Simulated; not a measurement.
# UTl2Ag2Se4, r2SCAN: a self-consistent calculation at fixed positions

Program: an electronic-structure code (development build), plane waves with its own PAW datasets. The cell matches entry 4325666 of the Crystallography Open Database, at 1.017 times its volume per atom.

## Input

Lengths are in Å, energies in eV and positions fractional. Keys for the starting density, mixing and convergence are left out.

```yaml
crystal:
  lattice:
    - [0.0, 4.253611, 0.0]
    - [7.286223, -2.126806, 0.0]
    - [-1.512872, 2.126806, -7.578599]
  atoms:
    - { symbol: U, position: [0.0, 0.0, 0.0] }
    - { symbol: Tl, position: [0.37149, 0.45226, 0.70928] }
    - { symbol: Tl, position: [0.62851, 0.54774, 0.29072] }
    - { symbol: Ag, position: [0.31027, 0.98949, 0.36895] }
    - { symbol: Ag, position: [0.68973, 0.01051, 0.63105] }
    - { symbol: Se, position: [0.07178, 0.78886, 0.6453] }
    - { symbol: Se, position: [0.92822, 0.21114, 0.3547] }
    - { symbol: Se, position: [0.65566, 0.24922, 0.9379] }
    - { symbol: Se, position: [0.34434, 0.75078, 0.0621] }
kpoints:
  mp_grid: { grid: [5, 3, 3], shift: [0.5, 0.0, 0.5] }
magnetization:
  spin_polarized: false
scf:
  occupations: { method: fermi_dirac, width: 0.0907 }
  lower_state_search: standard
hamiltonian:
  pseudopotentials: { kind: paw }
  xc: r2scan
basis:
  ecutwfc: 500
```

## Result

- Free energy: -74142.7445 eV per cell, -8238.0827 eV per atom (its zero depends on the PAW datasets)
- Energy extrapolated to zero smearing: -74142.6331 eV per cell
- Valence electrons: 142
- k-points at the start of the run: 23
- Spin: not polarised

Electrons near each atom are the smooth valence density's integral over a sphere (radii in Å: U 1.40, Tl 1.40, Ag 1.40, Se 1.40). The spheres may overlap, only waves up to 11 Å⁻¹ are summed, and the values aren't ionic charges.

| Atom | Electrons |
|---|---|
| U 1 | 10.79 |
| Tl 2 | 11.16 |
| Tl 3 | 11.16 |
| Ag 4 | 18.07 |
| Ag 5 | 18.07 |
| Se 6 | 15.08 |
| Se 7 | 15.08 |
| Se 8 | 15.13 |
| Se 9 | 15.13 |

Long-wave Fourier components of the smooth valence density, as the integral over the cell of the density times exp(-iG·r), in electrons:

| h k l | d, Å | Re | Im |
|---|---|---|---|
| 0 0 1 | 7.579 | -8.73 | 0.00 |
| 0 1 0 | 7.145 | 32.1 | 0.00 |
| 0 1 -1 | 5.796 | -7.87 | 0.00 |
| 0 1 1 | 4.755 | -14.9 | 0.00 |
| 1 0 0 | 3.993 | -6.69 | 0.00 |
| 1 -1 1 | 3.993 | -6.69 | 0.00 |
| 1 0 1 | 3.883 | -16.0 | 0.00 |
| 1 -1 0 | 3.883 | -16.0 | 0.00 |
| 0 0 2 | 3.789 | 1.86 | 0.00 |
| 0 1 -2 | 3.657 | -18.5 | 0.00 |
| 0 2 0 | 3.573 | 2.82 | 0.00 |
| 0 2 -1 | 3.507 | -9.64 | 0.00 |
| 1 -1 2 | 3.263 | -1.93 | 0.00 |
| 1 0 -1 | 3.263 | -1.93 | 0.00 |

This state isn't known to be the ground state.
